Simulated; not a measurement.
# O2SBCH3, r2SCAN: a self-consistent calculation at fixed positions

Program: an electronic-structure code (development build), plane waves with its own PAW datasets. The system is an isolated atom, molecule or cluster in a periodic box.

## Input

Lengths are in Å, energies in eV and positions fractional. Keys for the starting density, mixing and convergence are left out.

```yaml
crystal:
  lattice:
    - [15.297892, 0.0, 0.0]
    - [0.0, 14.391721, 0.0]
    - [0.0, 0.0, 14.769822]
  atoms:
    - { symbol: O, position: [0.472530087, 0.468260096, 0.612737831] }
    - { symbol: S, position: [0.373894208, 0.466173652, 0.554674008] }
    - { symbol: B, position: [0.526122008, 0.519257943, 0.564972156] }
    - { symbol: C, position: [0.574695367, 0.472751675, 0.472686584] }
    - { symbol: O, position: [0.561904262, 0.506834626, 0.387262169] }
    - { symbol: H, position: [0.398124834, 0.397436374, 0.495771822] }
    - { symbol: H, position: [0.546841428, 0.602563626, 0.581369888] }
    - { symbol: H, position: [0.626105792, 0.426006225, 0.47635107] }
kpoints:
  mp_grid: { grid: [1, 1, 1], shift: [0.0, 0.0, 0.0] }
magnetization:
  spin_polarized: false
scf:
  occupations: { method: gaussian, width: 0.0153 }
  lower_state_search: "off"
hamiltonian:
  pseudopotentials: { kind: paw }
  xc: r2scan
basis:
  ecutwfc: 500
```

## Result

- Free energy: -2494.6356 eV per cell, -311.8294 eV per atom (its zero depends on the PAW datasets)
- Energy extrapolated to zero smearing: -2494.6356 eV per cell
- Valence electrons: 28
- k-points at the start of the run: 1
- Spin: not polarised

Electrons near each atom are the smooth valence density's integral over a sphere (radii in Å: O 0.95, S 1.32, B 1.15, C 1.06, H 0.66). The spheres may overlap, only waves up to 11 Å⁻¹ are summed, and the values aren't ionic charges.

| Atom | Electrons |
|---|---|
| O 1 | 5.95 |
| S 2 | 5.63 |
| B 3 | 4.07 |
| C 4 | 4.42 |
| O 5 | 5.67 |
| H 6 | 0.74 |
| H 7 | 0.74 |
| H 8 | 0.95 |

Long-wave Fourier components of the smooth valence density, as its integral over the cell times exp(-iG·r), in electrons:

| h k l | d, Å | Re | Im |
|---|---|---|---|
| 1 0 0 | 15.298 | -24.2 | -0.21 |
| 0 0 1 | 14.770 | -23.6 | 2.59 |
| 0 1 0 | 14.392 | -26.5 | -2.76 |
| 1 0 1 | 10.626 | 23.8 | -1.93 |
| 1 0 -1 | 10.626 | 16.6 | 2.59 |
| 1 1 0 | 10.482 | 21.9 | 2.19 |
| 1 -1 0 | 10.482 | 24.1 | -2.01 |
| 0 1 1 | 10.308 | 23.1 | 0.20 |
| 0 1 -1 | 10.308 | 21.5 | 4.77 |
| 1 1 1 | 8.548 | -22.4 | -0.64 |
| 1 1 -1 | 8.548 | -14.1 | -3.52 |
| 1 -1 1 | 8.548 | -22.9 | 4.21 |
| 1 -1 -1 | 8.548 | -17.3 | -0.90 |
| 2 0 0 | 7.649 | 15.2 | -1.24 |

This state isn't known to be the ground state.
